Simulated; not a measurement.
# H4O4K4Br4, r2SCAN: a self-consistent calculation at fixed positions

Program: an electronic-structure code (development build), plane waves with its own PAW datasets. The cell is a known structure type with other elements put in, then strained and with its atoms displaced. It was generated, and needn't be a real material.

## Input

Lengths are in Å, energies in eV and positions fractional. Keys for the starting density, mixing and convergence are left out.

```yaml
crystal:
  lattice:
    - [7.255162, -0.099745, -0.013285]
    - [-0.055173, 4.160704, -0.020468]
    - [-0.018013, -0.050172, 10.028885]
  atoms:
    - { symbol: H, position: [0.290435, 0.252032, 0.379955] }
    - { symbol: H, position: [0.195687, 0.760705, 0.888462] }
    - { symbol: H, position: [0.790008, 0.248629, 0.117128] }
    - { symbol: H, position: [0.698766, 0.765935, 0.613447] }
    - { symbol: O, position: [0.379704, 0.235367, 0.45974] }
    - { symbol: O, position: [0.123518, 0.747522, 0.959401] }
    - { symbol: O, position: [0.870692, 0.218847, 0.03204] }
    - { symbol: O, position: [0.612453, 0.749395, 0.536236] }
    - { symbol: K, position: [0.191669, 0.225399, 0.094554] }
    - { symbol: K, position: [0.303167, 0.760102, 0.58557] }
    - { symbol: K, position: [0.687258, 0.25442, 0.413417] }
    - { symbol: K, position: [0.818969, 0.777262, 0.915167] }
    - { symbol: Br, position: [0.050511, 0.771743, 0.317251] }
    - { symbol: Br, position: [0.425117, 0.234224, 0.818701] }
    - { symbol: Br, position: [0.55693, 0.744593, 0.172338] }
    - { symbol: Br, position: [0.949091, 0.260128, 0.676887] }
kpoints:
  mp_grid: { grid: [3, 4, 2], shift: [0.0, 0.0, 0.5] }
magnetization:
  spin_polarized: false
scf:
  occupations: { method: fermi_dirac, width: 0.0625 }
  lower_state_search: "off"
hamiltonian:
  pseudopotentials: { kind: paw }
  xc: r2scan
basis:
  ecutwfc: 500
```

## Result

- Free energy: -19681.4232 eV per cell, -1230.0889 eV per atom (its zero depends on the PAW datasets)
- Energy extrapolated to zero smearing: -19681.2747 eV per cell
- Valence electrons: 92
- k-points at the start of the run: 12
- Spin: not polarised

Electrons near each atom are the smooth valence density's integral over a sphere (radii in Å: H 0.66, O 0.95, K 1.40, Br 1.40). The spheres may overlap, only waves up to 11 Å⁻¹ are summed, and the values aren't ionic charges.

| Atom | Electrons |
|---|---|
| H 1 | 0.91 |
| H 2 | 1.30 |
| H 3 | 0.88 |
| H 4 | 0.99 |
| O 5 | 5.66 |
| O 6 | 5.81 |
| O 7 | 5.66 |
| O 8 | 5.69 |
| K 9 | 7.94 |
| K 10 | 7.97 |
| K 11 | 7.97 |
| K 12 | 8.05 |
| Br 13 | 5.97 |
| Br 14 | 5.93 |
| Br 15 | 5.95 |
| Br 16 | 5.95 |

Long-wave Fourier components of the smooth valence density, as its integral over the cell times exp(-iG·r), in electrons:

| h k l | d, Å | Re | Im |
|---|---|---|---|
| 0 0 1 | 10.028 | 0.06 | -0.30 |
| 1 0 0 | 7.253 | 0.48 | -1.05 |
| 1 0 -1 | 5.888 | 16.3 | -0.29 |
| 1 0 1 | 5.866 | 17.7 | 1.02 |
| 0 0 2 | 5.014 | 20.1 | -0.12 |
| 0 1 0 | 4.159 | 4.42 | 0.15 |
| 1 0 -2 | 4.132 | 6.57 | 0.59 |
| 1 0 2 | 4.117 | -8.06 | 1.72 |
| 0 1 -1 | 3.856 | 6.27 | 0.81 |
| 0 1 1 | 3.829 | -2.47 | 0.28 |
| 1 -1 0 | 3.651 | 1.00 | -0.95 |
| 2 0 0 | 3.627 | -6.66 | 0.47 |
| 1 1 0 | 3.567 | 1.05 | 0.09 |
| 1 -1 1 | 3.438 | 5.78 | -0.39 |

This state isn't known to be the ground state.
